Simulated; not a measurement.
# Cr2Ce2Tl4, RPBE: a self-consistent calculation at fixed positions

Program: an electronic-structure code (development build), plane waves with its own PAW datasets. The cell is a known structure type with other elements put in, at an estimated volume. It was generated, and needn't be a real material.

## Input

Lengths are in Å, energies in eV and positions fractional. Keys for the starting density, mixing and convergence are left out.

```yaml
crystal:
  lattice:
    - [4.4611363, 0.0, 0.0]
    - [2.23056815, -5.38140037, 0.0]
    - [0.0, 0.0, -8.10819316]
  atoms:
    - { symbol: Cr, position: [0.28306, 0.43388, 0.75] }
    - { symbol: Cr, position: [0.71694, 0.56612, 0.25] }
    - { symbol: Ce, position: [0.56698, 0.86604, 0.75] }
    - { symbol: Ce, position: [0.43302, 0.13396, 0.25] }
    - { symbol: Tl, position: [0.14403, 0.71194, 0.44878] }
    - { symbol: Tl, position: [0.85597, 0.28806, 0.94878] }
    - { symbol: Tl, position: [0.85597, 0.28806, 0.55122] }
    - { symbol: Tl, position: [0.14403, 0.71194, 0.05122] }
kpoints:
  mp_grid: { grid: [5, 4, 3], shift: [0.5, 0.0, 0.0] }
magnetization:
  spin_polarized: false
scf:
  occupations: { method: gaussian, width: 0.0204 }
  lower_state_search: "off"
hamiltonian:
  pseudopotentials: { kind: paw }
  xc: rpbe
basis:
  ecutwfc: 420
```

## Result

- Free energy: -65768.2992 eV per cell, -8221.0374 eV per atom (its zero depends on the PAW datasets)
- Energy extrapolated to zero smearing: -65768.2971 eV per cell
- Valence electrons: 104
- k-points at the start of the run: 22
- Spin: not polarised

Electrons near each atom are the smooth valence density's integral over a sphere (radii in Å: Cr 1.40, Ce 1.40, Tl 1.40). The spheres may overlap, only waves up to 11 Å⁻¹ are summed, and the values aren't ionic charges.

| Atom | Electrons |
|---|---|
| Cr 1 | 13.16 |
| Cr 2 | 13.16 |
| Ce 3 | 9.31 |
| Ce 4 | 9.31 |
| Tl 5 | 11.42 |
| Tl 6 | 11.42 |
| Tl 7 | 11.42 |
| Tl 8 | 11.42 |

Long-wave Fourier components of the smooth valence density, as its integral over the cell times exp(-iG·r), in electrons:

| h k l | d, Å | Re | Im |
|---|---|---|---|
| 0 1 0 | 5.381 | -20.8 | 0.00 |
| 0 1 1 | 4.484 | 9.87 | 0.00 |
| 0 1 -1 | 4.484 | -9.87 | 0.00 |
| 1 0 0 | 4.121 | 5.23 | 0.00 |
| 1 1 0 | 4.121 | 5.23 | 0.00 |
| 0 0 2 | 4.054 | -7.09 | 0.00 |
| 1 0 1 | 3.674 | 7.43 | 0.00 |
| 1 0 -1 | 3.674 | -7.43 | 0.00 |
| 1 1 1 | 3.674 | -7.43 | 0.00 |
| 1 1 -1 | 3.674 | 7.43 | 0.00 |
| 0 1 2 | 3.238 | 5.58 | 0.00 |
| 0 1 -2 | 3.238 | 5.58 | 0.00 |
| 1 0 2 | 2.890 | 24.7 | 0.00 |
| 1 0 -2 | 2.890 | 24.7 | 0.00 |

This state isn't known to be the ground state.
